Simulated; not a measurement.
# O8Re2Pb2, PBE with spin-orbit coupling: a self-consistent calculation at fixed positions

Program: an electronic-structure code (development build), plane waves with its own PAW datasets. The cell is a known structure type with other elements put in, at an estimated volume. It was generated, and needn't be a real material.

## Input

Lengths are in Å, energies in eV and positions fractional. Keys for the starting density, mixing and convergence are left out.

```yaml
crystal:
  lattice:
    - [3.836917, 0.0, 0.0]
    - [1.918458, -7.452954, 0.0]
    - [0.0, 0.0, -5.530997]
  atoms:
    - { symbol: O, position: [0.188, 0.624, 0.515] }
    - { symbol: O, position: [0.812, 0.376, 0.015] }
    - { symbol: O, position: [0.812, 0.376, 0.485] }
    - { symbol: O, position: [0.188, 0.624, 0.985] }
    - { symbol: Re, position: [0.0839, 0.8322, 0.75] }
    - { symbol: Re, position: [0.9161, 0.1678, 0.25] }
    - { symbol: Pb, position: [0.312, 0.376, 0.75] }
    - { symbol: Pb, position: [0.688, 0.624, 0.25] }
    - { symbol: O, position: [0.591, 0.818, 0.75] }
    - { symbol: O, position: [0.409, 0.182, 0.25] }
    - { symbol: O, position: [0.0, 0.0, 0.0] }
    - { symbol: O, position: [0.0, 0.0, 0.5] }
kpoints:
  mp_grid: { grid: [5, 3, 3], shift: [0.0, 0.5, 0.5] }
magnetization:
  noncollinear: true
  spin_orbit: true
scf:
  occupations: { method: methfessel_paxton, width: 0.0187 }
hamiltonian:
  pseudopotentials: { kind: paw_fr }
  xc: pbe
basis:
  ecutwfc: 420
```

## Result

- Free energy: -50215.8076 eV per cell, -4184.6506 eV per atom (its zero depends on the PAW datasets)
- Energy extrapolated to zero smearing: -50215.8075 eV per cell
- Valence electrons: 106
- k-points at the start of the run: 16
- Spin: spinor wavefunctions, with every site's spin moment under 0.01 μB

Electrons near each atom are the smooth valence density's integral over a sphere (radii in Å: O 0.95, Re 1.40, Pb 1.40). The spheres may overlap, only waves up to 11 Å⁻¹ are summed, and the values aren't ionic charges.

| Atom | Electrons |
|---|---|
| O 1 | 5.68 |
| O 2 | 5.68 |
| O 3 | 5.68 |
| O 4 | 5.68 |
| Re 5 | 14.54 |
| Re 6 | 14.54 |
| Pb 7 | 12.01 |
| Pb 8 | 12.01 |
| O 9 | 5.76 |
| O 10 | 5.76 |
| O 11 | 5.81 |
| O 12 | 5.81 |

Long-wave Fourier components of the smooth valence density, as its integral over the cell times exp(-iG·r), in electrons:

| h k l | d, Å | Re | Im |
|---|---|---|---|
| 0 1 0 | 7.453 | -4.66 | 0.00 |
| 0 1 1 | 4.441 | -15.6 | 0.00 |
| 0 1 -1 | 4.441 | 15.6 | 0.00 |
| 0 2 0 | 3.727 | -6.22 | 0.00 |
| 1 0 0 | 3.716 | 18.9 | 0.00 |
| 1 1 0 | 3.716 | 18.9 | 0.00 |
| 0 2 1 | 3.091 | -34.6 | 0.00 |
| 0 2 -1 | 3.091 | 34.6 | 0.00 |
| 1 0 1 | 3.084 | 19.2 | 0.00 |
| 1 0 -1 | 3.084 | -19.2 | 0.00 |
| 1 1 1 | 3.084 | -19.2 | 0.00 |
| 1 1 -1 | 3.084 | 19.2 | 0.00 |
| 1 2 0 | 3.037 | 7.36 | 0.00 |
| 1 -1 0 | 3.037 | 7.36 | 0.00 |

This state isn't known to be the ground state.
